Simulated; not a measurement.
# Cr3AuSi4, r2SCAN: a self-consistent calculation at fixed positions

Program: an electronic-structure code (development build), plane waves with its own PAW datasets. The cell is a known structure type with other elements put in, then strained and with its atoms displaced. It was generated, and needn't be a real material.

## Input

Lengths are in Å, energies in eV and positions fractional. Keys for the starting density, mixing and convergence are left out.

```yaml
crystal:
  lattice:
    - [3.441405, 0.018861, 0.091968]
    - [0.019002, 3.411876, 0.044726]
    - [0.250611, 0.120968, 9.067242]
  atoms:
    - { symbol: Cr, position: [0.460109, 0.993182, 0.993352] }
    - { symbol: Cr, position: [0.986779, 0.950583, 0.298459] }
    - { symbol: Cr, position: [0.981631, 0.018385, 0.694833] }
    - { symbol: Au, position: [0.497164, 0.498329, 0.498558] }
    - { symbol: Si, position: [0.996535, 0.472537, 0.111102] }
    - { symbol: Si, position: [0.994217, 0.461715, 0.87811] }
    - { symbol: Si, position: [0.493538, 0.513264, 0.220903] }
    - { symbol: Si, position: [0.480511, 0.50538, 0.78355] }
kpoints:
  mp_grid: { grid: [5, 5, 2], shift: [0.0, 0.0, 0.0] }
magnetization:
  spin_polarized: false
scf:
  occupations: { method: gaussian, width: 0.0435 }
  lower_state_search: "off"
hamiltonian:
  pseudopotentials: { kind: paw }
  xc: r2scan
basis:
  ecutwfc: 500
```

## Result

- Free energy: -25858.7124 eV per cell, -3232.3391 eV per atom (its zero depends on the PAW datasets)
- Energy extrapolated to zero smearing: -25858.7089 eV per cell
- Valence electrons: 77
- k-points at the start of the run: 26
- Spin: not polarised

Electrons near each atom are the smooth valence density's integral over a sphere (radii in Å: Cr 1.40, Au 1.40, Si 1.40). The spheres may overlap, only waves up to 11 Å⁻¹ are summed, and the values aren't ionic charges.

| Atom | Electrons |
|---|---|
| Cr 1 | 13.65 |
| Cr 2 | 13.57 |
| Cr 3 | 13.52 |
| Au 4 | 17.90 |
| Si 5 | 4.79 |
| Si 6 | 4.99 |
| Si 7 | 4.51 |
| Si 8 | 4.64 |

Long-wave Fourier components of the smooth valence density, as its integral over the cell times exp(-iG·r), in electrons:

| h k l | d, Å | Re | Im |
|---|---|---|---|
| 0 0 1 | 9.055 | -6.60 | 0.37 |
| 0 0 2 | 4.527 | 4.53 | 0.64 |
| 1 0 0 | 3.437 | -2.53 | -0.95 |
| 0 1 0 | 3.411 | 10.9 | 1.78 |
| 1 0 1 | 3.273 | -1.85 | -3.28 |
| 0 1 1 | 3.220 | 17.8 | 0.35 |
| 0 1 -1 | 3.165 | 9.45 | -1.07 |
| 1 0 -1 | 3.158 | -1.79 | -2.48 |
| 0 0 3 | 3.018 | 10.3 | 1.78 |
| 1 0 2 | 2.812 | -31.7 | -5.30 |
| 0 1 2 | 2.759 | -16.4 | -1.65 |
| 0 1 -2 | 2.691 | -12.0 | -0.99 |
| 1 0 -2 | 2.669 | -31.5 | -2.11 |
| 1 1 0 | 2.433 | 17.0 | 0.80 |

This state isn't known to be the ground state.
